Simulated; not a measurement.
# US, PBE0: a self-consistent calculation at fixed positions

Program: an electronic-structure code (development build), plane waves with its own PAW datasets. The cell is a known structure type with other elements put in, at an estimated volume. It was generated, and needn't be a real material.

## Input

Lengths are in Å, energies in eV and positions fractional. Keys for the starting density, mixing and convergence are left out.

```yaml
crystal:
  lattice:
    - [0.0, 2.802378, 2.802378]
    - [2.802378, 0.0, 2.802378]
    - [2.802378, 2.802378, 0.0]
  atoms:
    - { symbol: U, position: [0.0, 0.0, 0.0] }
    - { symbol: S, position: [0.25, 0.25, 0.25] }
kpoints:
  mp_grid: { grid: [3, 3, 3], shift: [0, 0, 0] }
magnetization:
  spin_polarized: false
scf:
  occupations: { method: gaussian, width: 0.1713 }
hamiltonian:
  pseudopotentials: { kind: paw }
  xc: pbe0
basis:
  ecutwfc: 420
```

## Result

The hybrid ran on the mesh above. Its free energy and density were then corrected to a 6×6×6 mesh, by adding the change that a PBE run showed between the two meshes.

- Free energy: -14988.7054 eV per cell, -7494.3527 eV per atom (its zero depends on the PAW datasets)
- Valence electrons: 20
- Spin: not polarised

Electrons near each atom are the smooth valence density's integral over a sphere (radii in Å: U 1.40, S 1.32). The spheres may overlap, only waves up to 11 Å⁻¹ are summed, and the values aren't ionic charges.

| Atom | Electrons |
|---|---|
| U 1 | 11.21 |
| S 2 | 6.17 |

Long-wave Fourier components of the smooth valence density, as the integral over the cell of the density times exp(-iG·r), in electrons:

| h k l | d, Å | Re | Im |
|---|---|---|---|
| 0 0 1 | 3.236 | 6.09 | -2.93 |
| 0 1 0 | 3.236 | 6.08 | -2.95 |
| 1 0 0 | 3.236 | 6.09 | -2.93 |
| 1 1 1 | 3.236 | 6.12 | 2.92 |
| 0 1 1 | 2.802 | 2.34 | -0.02 |
| 1 0 1 | 2.802 | 2.33 | -0.02 |
| 1 1 0 | 2.802 | 2.34 | -0.02 |
| 0 1 -1 | 1.982 | 2.83 | -0.01 |
| 1 0 -1 | 1.982 | 2.73 | 0.00 |
| 1 1 2 | 1.982 | 2.81 | 0.00 |
| 1 2 1 | 1.982 | 2.72 | 0.04 |
| 1 -1 0 | 1.982 | 2.83 | 0.01 |
| 2 1 1 | 1.982 | 2.81 | 0.00 |
| 0 1 2 | 1.690 | 0.76 | 0.20 |

A later search on this cell and these settings reached a lower state, so the state above isn't the ground state.
